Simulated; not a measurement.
# NBa2H, PBE: a self-consistent calculation at fixed positions

Program: an electronic-structure code (development build), plane waves with its own PAW datasets. The cell is a slab in vacuum. It was generated, and needn't be a real material.

## Input

Lengths are in Å, energies in eV and positions fractional. Keys for the starting density, mixing and convergence are left out.

```yaml
crystal:
  lattice:
    - [4.103295, 0.0, 0.0]
    - [0.0338, -7.355096, 0.0]
    - [0.0, 0.0, 14.90879]
  atoms:
    - { symbol: "N", position: [0.367506, 0.423958, 0.066534] }
    - { symbol: Ba, position: [0.927076, 0.604283, 0.151635] }
    - { symbol: Ba, position: [0.331282, 0.158086, 0.189529] }
    - { symbol: H, position: [0.917248, 0.931207, 0.06018] }
kpoints:
  mp_grid: { grid: [5, 3, 1], shift: [0.5, 0.5, 0.0] }
magnetization:
  spin_polarized: false
scf:
  occupations: { method: fermi_dirac }
  lower_state_search: "off"
hamiltonian:
  pseudopotentials: { kind: paw }
  xc: pbe
basis:
  ecutwfc: 420
```

## Result

- Free energy: -12296.1930 eV per cell, -3074.0482 eV per atom (its zero depends on the PAW datasets)
- Energy extrapolated to zero smearing: -12296.1095 eV per cell
- Valence electrons: 26
- k-points at the start of the run: 8
- Spin: not polarised

Electrons near each atom are the smooth valence density's integral over a sphere (radii in Å: N 1.02, Ba 1.40, H 0.66). The spheres may overlap, only waves up to 11 Å⁻¹ are summed, and the values aren't ionic charges.

| Atom | Electrons |
|---|---|
| N 1 | 4.41 |
| Ba 2 | 7.39 |
| Ba 3 | 7.36 |
| H 4 | 0.55 |

Long-wave Fourier components of the smooth valence density, as its integral over the cell times exp(-iG·r), in electrons:

| h k l | d, Å | Re | Im |
|---|---|---|---|
| 0 0 1 | 14.909 | 14.7 | -18.6 |
| 0 0 2 | 7.454 | -4.24 | -17.5 |
| 0 1 0 | 7.355 | -5.41 | -3.65 |
| 0 1 1 | 6.596 | -7.87 | 1.11 |
| 0 1 -1 | 6.596 | -2.20 | -3.85 |
| 0 1 2 | 5.236 | -4.28 | 6.46 |
| 0 1 -2 | 5.236 | -1.66 | -3.46 |
| 0 0 3 | 4.970 | -10.2 | -4.35 |
| 0 1 3 | 4.118 | 2.02 | 5.72 |
| 0 1 -3 | 4.118 | -0.53 | -4.78 |
| 1 0 0 | 4.103 | 0.11 | -4.91 |
| 1 0 1 | 3.956 | -3.42 | -3.31 |
| 1 0 -1 | 3.956 | 3.25 | -2.17 |
| 0 0 4 | 3.727 | -3.99 | 3.13 |

This state isn't known to be the ground state.
